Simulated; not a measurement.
# GeTl2Cl6, r2SCAN: a self-consistent calculation at fixed positions

Program: an electronic-structure code (development build), plane waves with its own PAW datasets. The cell is a known structure type with other elements put in, then strained and with its atoms displaced. It was generated, and needn't be a real material.

## Input

Lengths are in Å, energies in eV and positions fractional. Keys for the starting density, mixing and convergence are left out.

```yaml
crystal:
  lattice:
    - [-0.079571, 4.858908, 4.843055]
    - [4.767595, 0.010942, 4.752541]
    - [4.801617, 4.802418, -0.02308]
  atoms:
    - { symbol: Ge, position: [0.995174, 0.998224, 0.985447] }
    - { symbol: Tl, position: [0.266533, 0.256081, 0.227167] }
    - { symbol: Tl, position: [0.772661, 0.738505, 0.731773] }
    - { symbol: Cl, position: [0.764182, 0.203338, 0.267249] }
    - { symbol: Cl, position: [0.242461, 0.728625, 0.211549] }
    - { symbol: Cl, position: [0.215734, 0.805905, 0.735526] }
    - { symbol: Cl, position: [0.782026, 0.227745, 0.760198] }
    - { symbol: Cl, position: [0.259876, 0.21456, 0.747394] }
    - { symbol: Cl, position: [0.706441, 0.818841, 0.263899] }
kpoints:
  mp_grid: { grid: [3, 3, 3], shift: [0.0, 0.5, 0.5] }
magnetization:
  spin_polarized: false
scf:
  occupations: { method: fermi_dirac }
  lower_state_search: "off"
hamiltonian:
  pseudopotentials: { kind: paw }
  xc: r2scan
basis:
  ecutwfc: 500
```

## Result

- Free energy: -33730.1547 eV per cell, -3747.7950 eV per atom (its zero depends on the PAW datasets)
- Energy extrapolated to zero smearing: -33730.1547 eV per cell
- Valence electrons: 82
- k-points at the start of the run: 14
- Spin: not polarised

Electrons near each atom are the smooth valence density's integral over a sphere (radii in Å: Ge 1.40, Tl 1.40, Cl 1.28). The spheres may overlap, only waves up to 11 Å⁻¹ are summed, and the values aren't ionic charges.

| Atom | Electrons |
|---|---|
| Ge 1 | 13.49 |
| Tl 2 | 11.13 |
| Tl 3 | 11.10 |
| Cl 4 | 6.24 |
| Cl 5 | 6.25 |
| Cl 6 | 6.33 |
| Cl 7 | 6.33 |
| Cl 8 | 6.25 |
| Cl 9 | 6.27 |

Long-wave Fourier components of the smooth valence density, as its integral over the cell times exp(-iG·r), in electrons:

| h k l | d, Å | Re | Im |
|---|---|---|---|
| 1 0 0 | 5.652 | 13.8 | 0.11 |
| 0 0 1 | 5.565 | 12.4 | 1.25 |
| 1 1 1 | 5.529 | 18.6 | 1.93 |
| 0 1 0 | 5.513 | 18.2 | -0.40 |
| 1 0 1 | 4.825 | 2.63 | 2.48 |
| 0 1 1 | 4.823 | 1.87 | -0.27 |
| 1 1 0 | 4.808 | 2.64 | 3.51 |
| 1 0 -1 | 3.446 | 17.1 | -7.66 |
| 2 1 1 | 3.429 | 17.9 | -0.33 |
| 1 -1 0 | 3.427 | 17.4 | 0.61 |
| 1 1 2 | 3.396 | 17.6 | 2.21 |
| 0 1 -1 | 3.382 | 16.9 | -2.55 |
| 1 2 1 | 3.366 | 18.5 | 5.25 |
| 1 -1 -1 | 2.938 | 2.47 | -1.54 |

This state isn't known to be the ground state.
